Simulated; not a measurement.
# Br2OBe4, PBE0: a self-consistent calculation at fixed positions

Program: an electronic-structure code (development build), plane waves with its own PAW datasets. The cell is a known structure type with other elements put in, at an estimated volume. It was generated, and needn't be a real material.

## Input

Lengths are in Å, energies in eV and positions fractional. Keys for the starting density, mixing and convergence are left out.

```yaml
crystal:
  lattice:
    - [0.0, 4.085198, 0.0]
    - [4.085198, 0.0, 0.0]
    - [2.042599, 2.042599, -6.472233]
  atoms:
    - { symbol: Br, position: [0.35614, 0.35614, 0.28772] }
    - { symbol: Br, position: [0.64386, 0.64386, 0.71228] }
    - { symbol: O, position: [0.0, 0.0, 0.0] }
    - { symbol: Be, position: [0.15489, 0.15489, 0.69022] }
    - { symbol: Be, position: [0.84511, 0.84511, 0.30978] }
    - { symbol: Be, position: [0.5, 0.0, 0.0] }
    - { symbol: Be, position: [0.0, 0.5, 0.0] }
kpoints:
  mp_grid: { grid: [3, 3, 2], shift: [0, 0, 0] }
magnetization:
  spin_polarized: false
scf:
  occupations: { method: gaussian, width: 0.0373 }
hamiltonian:
  pseudopotentials: { kind: paw }
  xc: pbe0
basis:
  ecutwfc: 420
```

## Result

The hybrid ran on the mesh above. Its free energy and density were then corrected to a 5×5×3 mesh, by adding the change that a PBE run showed between the two meshes.

- Free energy: -6501.6908 eV per cell, -928.8130 eV per atom (its zero depends on the PAW datasets)
- Valence electrons: 28
- k-points at the start of the run: 8
- Spin: not polarised

Electrons near each atom are the smooth valence density's integral over a sphere (radii in Å: Br 1.40, O 0.95, Be 1.31). The spheres may overlap, only waves up to 11 Å⁻¹ are summed, and the values aren't ionic charges.

| Atom | Electrons |
|---|---|
| Br 1 | 6.04 |
| Br 2 | 6.04 |
| O 3 | 5.63 |
| Be 4 | 1.41 |
| Be 5 | 1.41 |
| Be 6 | 1.45 |
| Be 7 | 1.45 |

Long-wave Fourier components of the smooth valence density, as its integral over the cell times exp(-iG·r), in electrons:

| h k l | d, Å | Re | Im |
|---|---|---|---|
| 0 0 1 | 6.472 | 4.66 | 0.00 |
| 0 1 0 | 3.896 | 0.93 | 0.00 |
| 0 1 1 | 3.896 | 0.93 | 0.00 |
| 1 0 0 | 3.896 | 0.93 | 0.00 |
| 1 0 1 | 3.896 | 0.93 | 0.00 |
| 0 0 2 | 3.236 | -0.77 | 0.00 |
| 0 1 2 | 2.966 | 8.52 | 0.00 |
| 0 1 -1 | 2.966 | 8.54 | 0.00 |
| 1 0 2 | 2.966 | 8.52 | 0.00 |
| 1 0 -1 | 2.966 | 8.54 | 0.00 |
| 1 1 1 | 2.889 | 9.56 | 0.00 |
| 1 -1 0 | 2.889 | 9.59 | 0.00 |
| 1 1 0 | 2.638 | 2.45 | 0.00 |
| 1 1 2 | 2.638 | 2.47 | 0.00 |

This state isn't known to be the ground state.
